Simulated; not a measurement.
# N4H8MnCl2, PBE: a self-consistent calculation at fixed positions

Program: an electronic-structure code (development build), plane waves with its own PAW datasets. The cell is strained, with displaced atoms. It was generated, and needn't be a real material.

## Input

Lengths are in Å, energies in eV and positions fractional. Keys for the starting density, mixing and convergence are left out.

```yaml
crystal:
  lattice:
    - [4.519866, 3.971334, 0.023135]
    - [4.558896, -4.015577, 0.015068]
    - [1.1289, -0.00975, -4.12104]
  atoms:
    - { symbol: "N", position: [0.253409, 0.832196, 0.602784] }
    - { symbol: "N", position: [0.142286, 0.74529, 0.397116] }
    - { symbol: "N", position: [0.760649, 0.142584, 0.426657] }
    - { symbol: "N", position: [0.856387, 0.24635, 0.599256] }
    - { symbol: H, position: [0.352546, 0.978927, 0.505444] }
    - { symbol: H, position: [0.020388, 0.677659, 0.525835] }
    - { symbol: H, position: [0.671796, 0.006426, 0.541165] }
    - { symbol: H, position: [0.979362, 0.322237, 0.482792] }
    - { symbol: Mn, position: [0.018909, 0.98644, 0.013465] }
    - { symbol: Cl, position: [0.278665, 0.285345, 0.976785] }
    - { symbol: Cl, position: [0.710312, 0.708183, 0.971563] }
    - { symbol: H, position: [0.377575, 0.744836, 0.695561] }
    - { symbol: H, position: [0.271294, 0.663441, 0.292036] }
    - { symbol: H, position: [0.627449, 0.270597, 0.300955] }
    - { symbol: H, position: [0.719426, 0.379202, 0.698372] }
kpoints:
  mp_grid: { grid: [3, 3, 4], shift: [0.5, 0.5, 0.0] }
magnetization:
  spin_polarized: false
scf:
  occupations: { method: fermi_dirac }
  lower_state_search: "off"
hamiltonian:
  pseudopotentials: { kind: paw }
  xc: pbe
basis:
  ecutwfc: 420
```

## Result

- Free energy: -7721.3036 eV per cell, -514.7536 eV per atom (its zero depends on the PAW datasets)
- Energy extrapolated to zero smearing: -7721.1715 eV per cell
- Valence electrons: 57
- k-points at the start of the run: 19
- Spin: not polarised

Electrons near each atom are the smooth valence density's integral over a sphere (radii in Å: N 1.02, H 0.66, Mn 1.40, Cl 1.28). The spheres may overlap, only waves up to 11 Å⁻¹ are summed, and the values aren't ionic charges.

| Atom | Electrons |
|---|---|
| N 1 | 5.52 |
| N 2 | 5.70 |
| N 3 | 5.60 |
| N 4 | 5.71 |
| H 5 | 0.82 |
| H 6 | 1.17 |
| H 7 | 0.94 |
| H 8 | 1.15 |
| Mn 9 | 14.14 |
| Cl 10 | 6.19 |
| Cl 11 | 6.19 |
| H 12 | 1.07 |
| H 13 | 1.09 |
| H 14 | 0.73 |
| H 15 | 0.75 |

Long-wave Fourier components of the smooth valence density, as its integral over the cell times exp(-iG·r), in electrons:

| h k l | d, Å | Re | Im |
|---|---|---|---|
| 0 1 0 | 5.930 | 15.3 | 1.65 |
| 1 0 0 | 5.878 | 16.0 | -1.58 |
| 1 1 0 | 4.383 | 17.7 | -0.69 |
| 0 0 1 | 4.126 | 5.01 | 1.37 |
| 1 -1 0 | 3.993 | 5.23 | -1.43 |
| 0 1 1 | 3.709 | 6.06 | -0.15 |
| 1 0 1 | 3.690 | 5.13 | -3.54 |
| 1 1 1 | 3.491 | 0.28 | -2.99 |
| 0 1 -1 | 3.136 | 4.43 | 1.76 |
| 1 0 -1 | 3.132 | 5.30 | -0.30 |
| 0 2 0 | 2.965 | -6.01 | 1.06 |
| 2 0 0 | 2.939 | -4.80 | -2.30 |
| 1 -1 -1 | 2.872 | 27.0 | -2.48 |
| 1 -1 1 | 2.866 | 25.6 | -3.17 |

This state isn't known to be the ground state.
